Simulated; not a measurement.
# Cr2, PBE: a self-consistent calculation at fixed positions

Program: an electronic-structure code (development build), plane waves with its own PAW datasets. The cell is a known structure type with other elements put in, at an estimated volume. It was generated, and needn't be a real material.

## Input

Lengths are in Å, energies in eV and positions fractional. Keys for the starting density, mixing and convergence are left out.

```yaml
crystal:
  lattice:
    - [1.45304, 2.516738, 0.0]
    - [-1.45304, 2.516738, 0.0]
    - [0.0, 0.0, 4.715013]
  atoms:
    - { symbol: Cr, position: [0.3333, 0.3334, 0.25], spin: 2.25, spin_axis: [0.69366, -0.43236, -0.57611] }
    - { symbol: Cr, position: [0.6666, 0.6667, 0.75], spin: 2.25, spin_axis: [0.50052, -0.5316, 0.68329] }
kpoints:
  mp_grid: { grid: [7, 7, 4], shift: [0.0, 0.0, 0.0] }
magnetization:
  noncollinear: true
  spin_orbit: false
scf:
  occupations: { method: gaussian, width: 0.2732 }
hamiltonian:
  pseudopotentials: { kind: paw }
  xc: pbe
basis:
  ecutwfc: 420
```

## Result

The moments were held by a constraint that the input above leaves out: spin_locking {"lock_directions": true}.

- Free energy: -6753.2272 eV per cell, -3376.6136 eV per atom (its zero depends on the PAW datasets)
- Energy extrapolated to zero smearing: -6753.1580 eV per cell
- Valence electrons: 28
- k-points at the start of the run: 48
- Spin: spinor wavefunctions
- Total spin moment of the cell: about (3.2, -2.6, 0.3) μB

Electrons near each atom are the smooth valence density's integral over a sphere (radii in Å: Cr 1.40). The spheres may overlap, only waves up to 11 Å⁻¹ are summed, and the values aren't ionic charges. The spin moments are the program's own, under a smooth weight round each atom that overlaps its neighbours', so an atom can show some of a neighbour's spin and they needn't add up to the total.

| Atom | Electrons | Spin moment (x, y, z), μB |
|---|---|---|
| Cr 1 | 13.03 | 1.60, -1.00, -1.31 |
| Cr 2 | 13.03 | 1.16, -1.23, 1.56 |

Long-wave Fourier components of the smooth valence density, as its integral over the cell times exp(-iG·r), in electrons:

| h k l | d, Å | Re | Im |
|---|---|---|---|
| 0 1 0 | 2.517 | -8.19 | 0.00 |
| 1 0 0 | 2.517 | -8.19 | 0.00 |
| 1 1 0 | 2.517 | -8.18 | 0.00 |
| 0 0 2 | 2.357 | -15.4 | 0.00 |
| 0 1 1 | 2.220 | -12.7 | 0.00 |
| 0 1 -1 | 2.220 | 12.7 | 0.00 |
| 1 0 1 | 2.220 | -12.7 | 0.00 |
| 1 0 -1 | 2.220 | 12.7 | 0.00 |
| 1 1 1 | 2.220 | 12.7 | 0.00 |
| 1 1 -1 | 2.220 | -12.7 | 0.00 |
| 0 1 2 | 1.720 | 5.58 | 0.00 |
| 0 1 -2 | 1.720 | 5.58 | 0.00 |
| 1 0 2 | 1.720 | 5.58 | 0.00 |
| 1 0 -2 | 1.720 | 5.58 | 0.00 |
